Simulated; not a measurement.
# O6Zr2TeMg, a composed functional: a self-consistent calculation at fixed positions

Program: an electronic-structure code (development build), plane waves with its own PAW datasets. The cell is a known structure type with other elements put in, then strained and with its atoms displaced. It was generated, and needn't be a real material.

## Input

Lengths are in Å, energies in eV and positions fractional. Keys for the starting density, mixing and convergence are left out.

```yaml
crystal:
  lattice:
    - [-0.004432, 3.691558, 3.689576]
    - [3.684444, -0.009581, 3.694725]
    - [3.681367, 3.693631, -0.006504]
  atoms:
    - { symbol: O, position: [0.694628, 0.292214, 0.277451] }
    - { symbol: O, position: [0.237947, 0.771975, 0.268073] }
    - { symbol: O, position: [0.261015, 0.710245, 0.746413] }
    - { symbol: O, position: [0.82674, 0.177647, 0.761572] }
    - { symbol: O, position: [0.232036, 0.295181, 0.735525] }
    - { symbol: O, position: [0.731537, 0.749931, 0.250411] }
    - { symbol: Zr, position: [0.232578, 0.224548, 0.274738] }
    - { symbol: Zr, position: [0.77169, 0.728938, 0.742387] }
    - { symbol: Te, position: [0.508821, 0.487953, 0.539263] }
    - { symbol: Mg, position: [0.041951, 0.011326, 0.997048] }
kpoints:
  mp_grid: { grid: [4, 4, 4], shift: [0.0, 0.0, 0.5] }
magnetization:
  spin_polarized: false
scf:
  occupations: { method: fermi_dirac }
  lower_state_search: "off"
hamiltonian:
  pseudopotentials: { kind: paw }
  xc:
    exchange: { pbe: { weight: 1.0, kappa: 0.777, mu: 0.1752 } }
    correlation: lda
basis:
  ecutwfc: 420
```

## Result

- Free energy: -20748.7287 eV per cell, -2074.8729 eV per atom (its zero depends on the PAW datasets)
- Energy extrapolated to zero smearing: -20748.5974 eV per cell
- Valence electrons: 86
- k-points at the start of the run: 32
- Spin: not polarised

Electrons near each atom are the smooth valence density's integral over a sphere (radii in Å: O 0.95, Zr 1.40, Te 1.40, Mg 1.40). The spheres may overlap, only waves up to 11 Å⁻¹ are summed, and the values aren't ionic charges.

| Atom | Electrons |
|---|---|
| O 1 | 6.00 |
| O 2 | 5.91 |
| O 3 | 6.18 |
| O 4 | 5.87 |
| O 5 | 6.04 |
| O 6 | 5.90 |
| Zr 7 | 10.06 |
| Zr 8 | 10.06 |
| Te 9 | 17.46 |
| Mg 10 | 11.68 |

Long-wave Fourier components of the smooth valence density, as its integral over the cell times exp(-iG·r), in electrons:

| h k l | d, Å | Re | Im |
|---|---|---|---|
| 0 1 0 | 4.271 | -4.34 | -0.70 |
| 0 0 1 | 4.266 | -6.51 | 3.19 |
| 1 0 0 | 4.263 | -1.04 | -2.38 |
| 1 1 1 | 4.256 | -7.06 | 0.00 |
| 1 0 1 | 3.697 | 13.6 | 0.95 |
| 1 1 0 | 3.695 | 13.7 | -3.17 |
| 0 1 1 | 3.685 | 13.9 | -3.20 |
| 0 1 -1 | 2.618 | 16.7 | 4.11 |
| 1 -1 0 | 2.613 | 18.7 | -0.58 |
| 1 0 -1 | 2.610 | 16.2 | -3.06 |
| 2 1 1 | 2.610 | 15.7 | -2.13 |
| 1 2 1 | 2.609 | 16.3 | -0.77 |
| 1 1 2 | 2.607 | 15.8 | -2.91 |
| 1 -1 1 | 2.232 | -7.58 | 2.65 |

This state isn't known to be the ground state.
